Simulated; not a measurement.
# Pt4Co3Ni, r2SCAN: a self-consistent calculation at fixed positions

Program: an electronic-structure code (development build), plane waves with its own PAW datasets. The cell is a crystal's, with a point defect. It was generated, and needn't be a real material.

## Input

Lengths are in Å, energies in eV and positions fractional. Keys for the starting density, mixing and convergence are left out.

```yaml
crystal:
  lattice:
    - [2.703128, 0.011334, -3.739358]
    - [-0.034729, 5.499134, -0.041926]
    - [2.754776, -0.046063, 3.777085]
  atoms:
    - { symbol: Pt, position: [0.92247, 0.24597, 0.473195] }
    - { symbol: Pt, position: [0.942653, 0.758004, 0.457423] }
    - { symbol: Pt, position: [0.476267, 0.239775, 0.982665] }
    - { symbol: Pt, position: [0.474007, 0.74609, 0.977147] }
    - { symbol: Co, position: [0.006472, 0.007713, 0.967176] }
    - { symbol: Co, position: [0.016464, 0.520586, 0.009304] }
    - { symbol: Co, position: [0.511019, 0.011091, 0.466504] }
    - { symbol: Ni, position: [0.500774, 0.521709, 0.484163] }
kpoints:
  mp_grid: { grid: [4, 4, 4], shift: [0.0, 0.5, 0.5] }
magnetization:
  spin_polarized: false
scf:
  occupations: { method: cold, width: 0.0471 }
  lower_state_search: "off"
hamiltonian:
  pseudopotentials: { kind: paw }
  xc: r2scan
basis:
  ecutwfc: 500
```

## Result

- Free energy: -71383.9791 eV per cell, -8922.9974 eV per atom (its zero depends on the PAW datasets)
- Energy extrapolated to zero smearing: -71383.9788 eV per cell
- Valence electrons: 141
- k-points at the start of the run: 32
- Spin: not polarised

Electrons near each atom are the smooth valence density's integral over a sphere (radii in Å: Pt 1.40, Co 1.39, Ni 1.38). The spheres may overlap, only waves up to 11 Å⁻¹ are summed, and the values aren't ionic charges.

| Atom | Electrons |
|---|---|
| Pt 1 | 17.14 |
| Pt 2 | 17.14 |
| Pt 3 | 17.09 |
| Pt 4 | 17.14 |
| Co 5 | 16.66 |
| Co 6 | 16.60 |
| Co 7 | 16.87 |
| Ni 8 | 17.72 |

Long-wave Fourier components of the smooth valence density, as its integral over the cell times exp(-iG·r), in electrons:

| h k l | d, Å | Re | Im |
|---|---|---|---|
| 0 1 0 | 5.498 | 0.95 | 2.41 |
| 0 0 1 | 4.445 | -0.48 | -5.01 |
| 1 0 0 | 4.387 | -3.30 | 6.14 |
| 1 0 -1 | 3.758 | 4.69 | -15.5 |
| 0 1 -1 | 3.489 | -0.41 | -1.70 |
| 1 -1 0 | 3.432 | -0.29 | 1.31 |
| 1 1 0 | 3.427 | 3.29 | 2.66 |
| 0 1 1 | 3.425 | 1.58 | 2.27 |
| 1 1 -1 | 3.124 | -5.80 | -3.31 |
| 1 -1 -1 | 3.081 | -0.11 | -6.35 |
| 0 2 0 | 2.749 | 8.35 | -10.7 |
| 1 0 1 | 2.729 | 13.6 | -14.4 |
| 1 -1 1 | 2.457 | -2.25 | 1.84 |
| 1 1 1 | 2.432 | -1.26 | 5.30 |

This state isn't known to be the ground state.
